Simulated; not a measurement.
# Ag2Al2S4, a composed functional: a self-consistent calculation at fixed positions

Program: an electronic-structure code (development build), plane waves with its own PAW datasets. The cell is a slab in vacuum. It was generated, and needn't be a real material.

## Input

Lengths are in Å, energies in eV and positions fractional. Keys for the starting density, mixing and convergence are left out.

```yaml
crystal:
  lattice:
    - [3.573342, 0.0, 0.0]
    - [1.786679, -3.094607, 0.0]
    - [0.0, 0.0, 28.30291424]
  atoms:
    - { symbol: Ag, position: [0.581489, 0.674407, 0.30032243] }
    - { symbol: Ag, position: [0.666307, 0.704166, 0.5461461] }
    - { symbol: Al, position: [0.012666, 0.986921, 0.40758632] }
    - { symbol: Al, position: [0.977531, 0.044921, 0.66151379] }
    - { symbol: S, position: [0.656112, 0.680614, 0.4659987] }
    - { symbol: S, position: [0.677606, 0.633015, 0.69967757] }
    - { symbol: S, position: [0.294289, 0.328979, 0.37078483] }
    - { symbol: S, position: [0.358041, 0.269025, 0.62006727] }
kpoints:
  mp_grid: { grid: [6, 6, 1], shift: [0.0, 0.0, 0.0] }
magnetization:
  spin_polarized: false
scf:
  occupations: { method: fermi_dirac }
  lower_state_search: "off"
hamiltonian:
  pseudopotentials: { kind: paw }
  xc: { exchange: rpbe, correlation: pbe }
efield:
  axis: 3
  dipole_correction: true
  amplitude: 0.097
basis:
  ecutwfc: 420
```

## Result

- Free energy: -19902.5318 eV per cell, -2487.8165 eV per atom (its zero depends on the PAW datasets)
- Energy extrapolated to zero smearing: -19902.4661 eV per cell
- Valence electrons: 68
- k-points at the start of the run: 20
- Spin: not polarised

Electrons near each atom are the smooth valence density's integral over a sphere (radii in Å: Ag 1.40, Al 1.40, S 1.32). The spheres may overlap, only waves up to 11 Å⁻¹ are summed, and the values aren't ionic charges.

| Atom | Electrons |
|---|---|
| Ag 1 | 17.81 |
| Ag 2 | 17.99 |
| Al 3 | 2.29 |
| Al 4 | 2.74 |
| S 5 | 5.39 |
| S 6 | 5.49 |
| S 7 | 5.55 |
| S 8 | 5.50 |

Long-wave Fourier components of the smooth valence density, as its integral over the cell times exp(-iG·r), in electrons:

| h k l | d, Å | Re | Im |
|---|---|---|---|
| 0 0 1 | 28.303 | -44.1 | -7.51 |
| 0 0 2 | 14.152 | 1.09 | -0.16 |
| 0 0 3 | 9.434 | 13.7 | 16.3 |
| 0 0 4 | 7.076 | 4.21 | -21.6 |
| 0 0 5 | 5.661 | -18.0 | 11.2 |
| 0 0 6 | 4.717 | 5.03 | -0.61 |
| 0 0 7 | 4.043 | 16.0 | 3.45 |
| 0 0 8 | 3.538 | -18.1 | -13.2 |
| 0 0 9 | 3.145 | 4.06 | 13.3 |
| 1 1 0 | 3.095 | -14.8 | -23.4 |
| 0 1 0 | 3.095 | -13.3 | 23.0 |
| 1 0 0 | 3.095 | -22.0 | 17.5 |
| 1 1 1 | 3.076 | 4.99 | 10.9 |
| 1 1 -1 | 3.076 | 19.9 | 15.8 |

This state isn't known to be the ground state.
